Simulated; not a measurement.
# Au3Ce3La2I, PBE: a self-consistent calculation at fixed positions

Program: an electronic-structure code (development build), plane waves with its own PAW datasets. The cell is a crystal's, with a point defect. It was generated, and needn't be a real material.

## Input

Lengths are in Å, energies in eV and positions fractional. Keys for the starting density, mixing and convergence are left out.

```yaml
crystal:
  lattice:
    - [8.034384, 0.00046, 0.000587]
    - [-4.016794, 6.958096, -0.000264]
    - [0.000328, 1.9e-05, 4.48704]
  atoms:
    - { symbol: Au, position: [0.005566, 0.005144, 0.538139] }
    - { symbol: Ce, position: [0.243675, 0.991647, 0.001814] }
    - { symbol: Ce, position: [0.775407, 0.775981, 0.957604] }
    - { symbol: Ce, position: [0.990169, 0.234178, 0.984763] }
    - { symbol: Au, position: [0.335827, 0.658881, 0.00785] }
    - { symbol: Au, position: [0.668426, 0.325838, 0.010347] }
    - { symbol: La, position: [0.598831, 0.992396, 0.503775] }
    - { symbol: La, position: [0.419328, 0.423534, 0.517085] }
    - { symbol: I, position: [0.996646, 0.56296, 0.482459] }
kpoints:
  mp_grid: { grid: [3, 3, 4], shift: [0.0, 0.0, 0.5] }
magnetization:
  spin_polarized: false
scf:
  occupations: { method: fermi_dirac }
  lower_state_search: "off"
hamiltonian:
  pseudopotentials: { kind: paw }
  xc: pbe
basis:
  ecutwfc: 420
```

## Result

- Free energy: -79191.1277 eV per cell, -8799.0142 eV per atom (its zero depends on the PAW datasets)
- Energy extrapolated to zero smearing: -79190.7227 eV per cell
- Valence electrons: 132
- k-points at the start of the run: 18
- Spin: not polarised

Electrons near each atom are the smooth valence density's integral over a sphere (radii in Å: Au 1.40, Ce 1.40, La 1.40, I 1.40). The spheres may overlap, only waves up to 11 Å⁻¹ are summed, and the values aren't ionic charges.

| Atom | Electrons |
|---|---|
| Au 1 | 18.14 |
| Ce 2 | 9.44 |
| Ce 3 | 9.54 |
| Ce 4 | 9.50 |
| Au 5 | 17.87 |
| Au 6 | 17.85 |
| La 7 | 8.26 |
| La 8 | 8.21 |
| I 9 | 15.03 |

Long-wave Fourier components of the smooth valence density, as its integral over the cell times exp(-iG·r), in electrons:

| h k l | d, Å | Re | Im |
|---|---|---|---|
| 1 0 0 | 6.958 | 11.9 | 1.33 |
| 0 1 0 | 6.958 | -0.54 | 1.19 |
| 1 -1 0 | 6.958 | -1.69 | 0.69 |
| 0 0 1 | 4.487 | 11.7 | 3.96 |
| 1 1 0 | 4.018 | 25.1 | 1.61 |
| 2 -1 0 | 4.017 | 22.5 | -3.47 |
| 1 -2 0 | 4.017 | 35.8 | 0.42 |
| 1 0 1 | 3.771 | -23.7 | 2.98 |
| 1 -1 1 | 3.771 | -12.6 | 9.70 |
| 0 1 1 | 3.771 | -9.41 | 2.65 |
| 0 1 -1 | 3.771 | -8.60 | -7.69 |
| 1 0 -1 | 3.771 | -21.2 | -3.08 |
| 1 -1 -1 | 3.771 | -9.73 | -5.29 |
| 2 0 0 | 3.479 | 10.2 | 1.45 |

This state isn't known to be the ground state.
